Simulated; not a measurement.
# Tl2Se4Al2, revPBE0: a self-consistent calculation at fixed positions

Program: an electronic-structure code (development build), plane waves with its own PAW datasets. The cell is strained, with displaced atoms. It was generated, and needn't be a real material.

## Input

Lengths are in Å, energies in eV and positions fractional. Keys for the starting density, mixing and convergence are left out.

```yaml
crystal:
  lattice:
    - [0.013129, -0.098955, 6.234323]
    - [3.953016, -4.043033, 3.189206]
    - [4.008656, 4.111803, -3.172328]
  atoms:
    - { symbol: Tl, position: [0.300952, 0.971149, 0.953576] }
    - { symbol: Tl, position: [0.718357, 0.950408, 0.970578] }
    - { symbol: Se, position: [0.690312, 0.499547, 0.827921] }
    - { symbol: Se, position: [0.141224, 0.149901, 0.522784] }
    - { symbol: Se, position: [0.300736, 0.52306, 0.188475] }
    - { symbol: Se, position: [0.874327, 0.837993, 0.536117] }
    - { symbol: Al, position: [0.749886, 0.516929, 0.529503] }
    - { symbol: Al, position: [0.272186, 0.555489, 0.518219] }
kpoints:
  mp_grid: { grid: [3, 2, 2], shift: [0, 0, 0] }
magnetization:
  spin_polarized: false
scf:
  occupations: { method: fermi_dirac }
hamiltonian:
  pseudopotentials: { kind: paw }
  xc: revpbe0
basis:
  ecutwfc: 420
```

## Result

The hybrid ran on the mesh above. Its free energy and density were then corrected to a 4×3×3 mesh, by adding the change that a revPBE run showed between the two meshes.

- Free energy: -45882.5949 eV per cell, -5735.3244 eV per atom (its zero depends on the PAW datasets)
- Valence electrons: 96
- k-points at the start of the run: 8
- Spin: not polarised

Electrons near each atom are the smooth valence density's integral over a sphere (radii in Å: Tl 1.40, Se 1.40, Al 1.40). The spheres may overlap, only waves up to 11 Å⁻¹ are summed, and the values aren't ionic charges.

| Atom | Electrons |
|---|---|
| Tl 1 | 11.38 |
| Tl 2 | 11.36 |
| Se 3 | 15.32 |
| Se 4 | 15.06 |
| Se 5 | 15.17 |
| Se 6 | 15.15 |
| Al 7 | 2.30 |
| Al 8 | 2.49 |

Long-wave Fourier components of the smooth valence density, as its integral over the cell times exp(-iG·r), in electrons:

| h k l | d, Å | Re | Im |
|---|---|---|---|
| 0 0 1 | 5.711 | 1.03 | 10.0 |
| 0 1 0 | 5.613 | 4.61 | 8.45 |
| 1 1 -1 | 5.006 | -18.3 | 1.77 |
| 1 1 0 | 4.918 | -1.22 | -1.76 |
| 1 0 -1 | 4.896 | -3.53 | 0.96 |
| 1 0 0 | 4.854 | 3.69 | -0.95 |
| 0 1 -1 | 4.026 | -5.63 | -2.61 |
| 0 1 1 | 3.980 | -6.17 | 10.7 |
| 1 1 -2 | 3.165 | -34.1 | -2.16 |
| 1 2 -1 | 3.138 | 28.8 | 2.37 |
| 1 0 -2 | 3.126 | 29.1 | 9.72 |
| 2 1 -1 | 3.116 | 28.7 | 4.82 |
| 1 2 0 | 3.105 | -37.0 | -1.44 |
| 1 1 1 | 3.099 | 23.1 | -4.56 |

This state isn't known to be the ground state.
